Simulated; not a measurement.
# Pt4Y4Ge4, r2SCAN: a self-consistent calculation at fixed positions

Program: an electronic-structure code (development build), plane waves with its own PAW datasets. The cell is a known structure type with other elements put in, then strained and with its atoms displaced. It was generated, and needn't be a real material.

## Input

Lengths are in Å, energies in eV and positions fractional. Keys for the starting density, mixing and convergence are left out.

```yaml
crystal:
  lattice:
    - [6.899217, 0.00138, 0.001853]
    - [0.000824, 4.120645, 0.00011]
    - [0.002133, 0.000213, 7.949145]
  atoms:
    - { symbol: Pt, position: [0.147563, 0.24716, 0.064866] }
    - { symbol: Pt, position: [0.342852, 0.74281, 0.57148] }
    - { symbol: Pt, position: [0.63442, 0.254091, 0.439587] }
    - { symbol: Pt, position: [0.864522, 0.738927, 0.938306] }
    - { symbol: "Y", position: [0.017184, 0.26326, 0.673904] }
    - { symbol: "Y", position: [0.478145, 0.754361, 0.183613] }
    - { symbol: "Y", position: [0.510079, 0.250671, 0.830525] }
    - { symbol: "Y", position: [0.969732, 0.736247, 0.313769] }
    - { symbol: Ge, position: [0.248245, 0.220116, 0.37528] }
    - { symbol: Ge, position: [0.254815, 0.731745, 0.876273] }
    - { symbol: Ge, position: [0.774317, 0.254307, 0.118416] }
    - { symbol: Ge, position: [0.761384, 0.776396, 0.622265] }
kpoints:
  mp_grid: { grid: [3, 5, 3], shift: [0.0, 0.0, 0.0] }
magnetization:
  spin_polarized: false
scf:
  occupations: { method: fermi_dirac }
  lower_state_search: "off"
hamiltonian:
  pseudopotentials: { kind: paw }
  xc: r2scan
basis:
  ecutwfc: 500
```

## Result

- Free energy: -82810.3475 eV per cell, -6900.8623 eV per atom (its zero depends on the PAW datasets)
- Energy extrapolated to zero smearing: -82810.2258 eV per cell
- Valence electrons: 172
- k-points at the start of the run: 23
- Spin: not polarised

Electrons near each atom are the smooth valence density's integral over a sphere (radii in Å: Pt 1.40, Y 1.40, Ge 1.40). The spheres may overlap, only waves up to 11 Å⁻¹ are summed, and the values aren't ionic charges.

| Atom | Electrons |
|---|---|
| Pt 1 | 17.14 |
| Pt 2 | 17.04 |
| Pt 3 | 17.04 |
| Pt 4 | 17.12 |
| Y 5 | 8.97 |
| Y 6 | 8.91 |
| Y 7 | 8.96 |
| Y 8 | 8.96 |
| Ge 9 | 13.27 |
| Ge 10 | 13.33 |
| Ge 11 | 13.29 |
| Ge 12 | 13.21 |

Long-wave Fourier components of the smooth valence density, as the integral over the cell of the density times exp(-iG·r), in electrons:

| h k l | d, Å | Re | Im |
|---|---|---|---|
| 0 0 1 | 7.949 | 0.87 | 0.24 |
| 1 0 0 | 6.899 | 3.25 | -2.31 |
| 1 0 1 | 5.212 | 21.4 | -0.69 |
| 1 0 -1 | 5.209 | 19.5 | 0.59 |
| 0 1 0 | 4.121 | -0.35 | -0.04 |
| 0 0 2 | 3.975 | 21.3 | -1.54 |
| 0 1 1 | 3.658 | -29.8 | -1.62 |
| 0 1 -1 | 3.658 | 23.7 | 1.51 |
| 1 1 0 | 3.538 | -1.02 | 0.85 |
| 1 -1 0 | 3.537 | -0.93 | -0.80 |
| 2 0 0 | 3.450 | -29.0 | 6.40 |
| 1 0 2 | 3.445 | 11.9 | -2.86 |
| 1 0 -2 | 3.443 | -10.9 | 5.03 |
| 1 1 1 | 3.233 | -9.33 | 0.13 |

This state isn't known to be the ground state.
